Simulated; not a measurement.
# I4F4O8, r2SCAN: a self-consistent calculation at fixed positions

Program: an electronic-structure code (development build), plane waves with its own PAW datasets. The cell is disordered. It was generated, and needn't be a real material.

## Input

Lengths are in Å, energies in eV and positions fractional. Keys for the starting density, mixing and convergence are left out.

```yaml
crystal:
  lattice:
    - [6.625108, 0.687814, -0.439406]
    - [-1.589455, 6.940759, -1.753498]
    - [-0.0887, 1.511093, 5.033162]
  atoms:
    - { symbol: I, position: [0.583146, 0.382974, 0.997934] }
    - { symbol: I, position: [0.984592, 0.850774, 0.594743] }
    - { symbol: I, position: [0.229252, 0.028224, 0.099215] }
    - { symbol: I, position: [0.537264, 0.740176, 0.322836] }
    - { symbol: F, position: [0.418288, 0.173082, 0.511632] }
    - { symbol: F, position: [0.955741, 0.722083, 0.080492] }
    - { symbol: F, position: [0.752265, 0.498325, 0.569246] }
    - { symbol: F, position: [0.356791, 0.667891, 0.864815] }
    - { symbol: O, position: [0.799683, 0.958698, 0.010967] }
    - { symbol: O, position: [0.645434, 0.09278, 0.293443] }
    - { symbol: O, position: [0.843537, 0.212796, 0.577129] }
    - { symbol: O, position: [0.15433, 0.232048, 0.678263] }
    - { symbol: O, position: [0.37008, 0.44538, 0.560716] }
    - { symbol: O, position: [0.99569, 0.308116, 0.166551] }
    - { symbol: O, position: [0.059053, 0.494652, 0.536277] }
    - { symbol: O, position: [0.520704, 0.927344, 0.771254] }
kpoints:
  mp_grid: { grid: [3, 3, 4], shift: [0.0, 0.0, 0.0] }
magnetization:
  spin_polarized: false
scf:
  occupations: { method: fermi_dirac, width: 0.0739 }
  lower_state_search: "off"
hamiltonian:
  pseudopotentials: { kind: paw }
  xc: r2scan
basis:
  ecutwfc: 500
```

## Result

- Free energy: -37846.0222 eV per cell, -2365.3764 eV per atom (its zero depends on the PAW datasets)
- Energy extrapolated to zero smearing: -37845.8374 eV per cell
- Valence electrons: 144
- k-points at the start of the run: 19
- Spin: not polarised

Electrons near each atom are the smooth valence density's integral over a sphere (radii in Å: I 1.40, F 0.96, O 0.95). The spheres may overlap, only waves up to 11 Å⁻¹ are summed, and the values aren't ionic charges.

| Atom | Electrons |
|---|---|
| I 1 | 14.59 |
| I 2 | 14.66 |
| I 3 | 14.62 |
| I 4 | 14.62 |
| F 5 | 6.50 |
| F 6 | 6.56 |
| F 7 | 6.54 |
| F 8 | 6.54 |
| O 9 | 5.17 |
| O 10 | 5.20 |
| O 11 | 5.10 |
| O 12 | 5.16 |
| O 13 | 5.17 |
| O 14 | 5.13 |
| O 15 | 5.08 |
| O 16 | 5.17 |

Long-wave Fourier components of the smooth valence density, as the integral over the cell of the density times exp(-iG·r), in electrons:

| h k l | d, Å | Re | Im |
|---|---|---|---|
| 0 1 0 | 7.289 | 7.73 | 3.21 |
| 1 0 0 | 6.633 | -7.85 | 2.16 |
| 0 0 1 | 5.245 | -4.77 | -1.86 |
| 1 -1 0 | 5.169 | 11.8 | -11.2 |
| 1 1 0 | 4.679 | 6.04 | -4.96 |
| 0 1 1 | 4.344 | 8.37 | -8.27 |
| 1 0 -1 | 4.209 | -11.1 | -10.9 |
| 0 1 -1 | 4.175 | 3.82 | 5.39 |
| 1 0 1 | 4.026 | -3.03 | 4.22 |
| 1 -1 -1 | 3.808 | -1.39 | -11.8 |
| 0 2 0 | 3.644 | -4.02 | 10.1 |
| 1 -1 1 | 3.567 | 3.49 | -7.45 |
| 1 1 -1 | 3.501 | 24.4 | -11.7 |
| 1 1 1 | 3.482 | -0.19 | 1.14 |

This state isn't known to be the ground state.
